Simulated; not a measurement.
# Bi4Pb2CdS9, PBE: a self-consistent calculation at fixed positions

Program: an electronic-structure code (development build), plane waves with its own PAW datasets. The cell is strained, with displaced atoms. It was generated, and needn't be a real material.

## Input

Lengths are in Å, energies in eV and positions fractional. Keys for the starting density, mixing and convergence are left out.

```yaml
crystal:
  lattice:
    - [0.04316, 4.014296, 0.051821]
    - [6.529692, -1.936367, -0.057911]
    - [2.659143, -0.164902, -15.066531]
  atoms:
    - { symbol: Bi, position: [0.681811, 0.471245, 0.871807] }
    - { symbol: Bi, position: [0.281579, 0.528825, 0.12666] }
    - { symbol: Bi, position: [0.345208, 0.704864, 0.5677] }
    - { symbol: Bi, position: [0.680924, 0.304656, 0.429893] }
    - { symbol: Pb, position: [0.009551, 0.088108, 0.674948] }
    - { symbol: Pb, position: [0.927083, 0.905396, 0.310716] }
    - { symbol: Cd, position: [0.010261, 0.015787, 0.002597] }
    - { symbol: S, position: [0.679759, 0.302063, 0.023788] }
    - { symbol: S, position: [0.347157, 0.716056, 0.953571] }
    - { symbol: S, position: [0.092934, 0.18861, 0.853585] }
    - { symbol: S, position: [0.904258, 0.778138, 0.151552] }
    - { symbol: S, position: [0.943052, 0.990107, 0.511339] }
    - { symbol: S, position: [0.705069, 0.387224, 0.621229] }
    - { symbol: S, position: [0.268103, 0.596778, 0.382827] }
    - { symbol: S, position: [0.443576, 0.804991, 0.722235] }
    - { symbol: S, position: [0.600685, 0.152968, 0.269363] }
kpoints:
  mp_grid: { grid: [5, 3, 2], shift: [0.0, 0.0, 0.0] }
magnetization:
  spin_polarized: false
scf:
  occupations: { method: fermi_dirac }
  lower_state_search: "off"
hamiltonian:
  pseudopotentials: { kind: paw }
  xc: pbe
basis:
  ecutwfc: 420
```

## Result

- Free energy: -89776.4782 eV per cell, -5611.0299 eV per atom (its zero depends on the PAW datasets)
- Energy extrapolated to zero smearing: -89776.4747 eV per cell
- Valence electrons: 162
- k-points at the start of the run: 16
- Spin: not polarised

Electrons near each atom are the smooth valence density's integral over a sphere (radii in Å: Bi 1.40, Pb 1.40, Cd 1.40, S 1.32). The spheres may overlap, only waves up to 11 Å⁻¹ are summed, and the values aren't ionic charges.

| Atom | Electrons |
|---|---|
| Bi 1 | 12.73 |
| Bi 2 | 12.64 |
| Bi 3 | 12.70 |
| Bi 4 | 12.65 |
| Pb 5 | 12.04 |
| Pb 6 | 12.07 |
| Cd 7 | 18.75 |
| S 8 | 5.38 |
| S 9 | 5.21 |
| S 10 | 5.36 |
| S 11 | 5.37 |
| S 12 | 5.37 |
| S 13 | 5.26 |
| S 14 | 5.27 |
| S 15 | 5.33 |
| S 16 | 5.36 |

Long-wave Fourier components of the smooth valence density, as its integral over the cell times exp(-iG·r), in electrons:

| h k l | d, Å | Re | Im |
|---|---|---|---|
| 0 0 1 | 15.050 | 4.47 | 0.30 |
| 0 0 2 | 7.525 | 20.8 | -1.61 |
| 0 1 0 | 6.444 | 6.97 | -0.20 |
| 0 1 1 | 6.350 | 4.60 | -2.19 |
| 0 1 -1 | 5.574 | -6.43 | -1.89 |
| 0 1 2 | 5.395 | 11.6 | -5.52 |
| 0 0 3 | 5.016 | 18.1 | 4.57 |
| 0 1 -2 | 4.512 | -13.7 | -0.66 |
| 0 1 3 | 4.354 | 26.9 | 1.39 |
| 1 0 0 | 3.860 | 15.3 | 5.04 |
| 1 -1 0 | 3.804 | 16.8 | 6.69 |
| 1 0 1 | 3.765 | 12.4 | -6.91 |
| 0 0 4 | 3.762 | -8.51 | -0.27 |
| 1 -1 -1 | 3.757 | 21.5 | -4.92 |

This state isn't known to be the ground state.
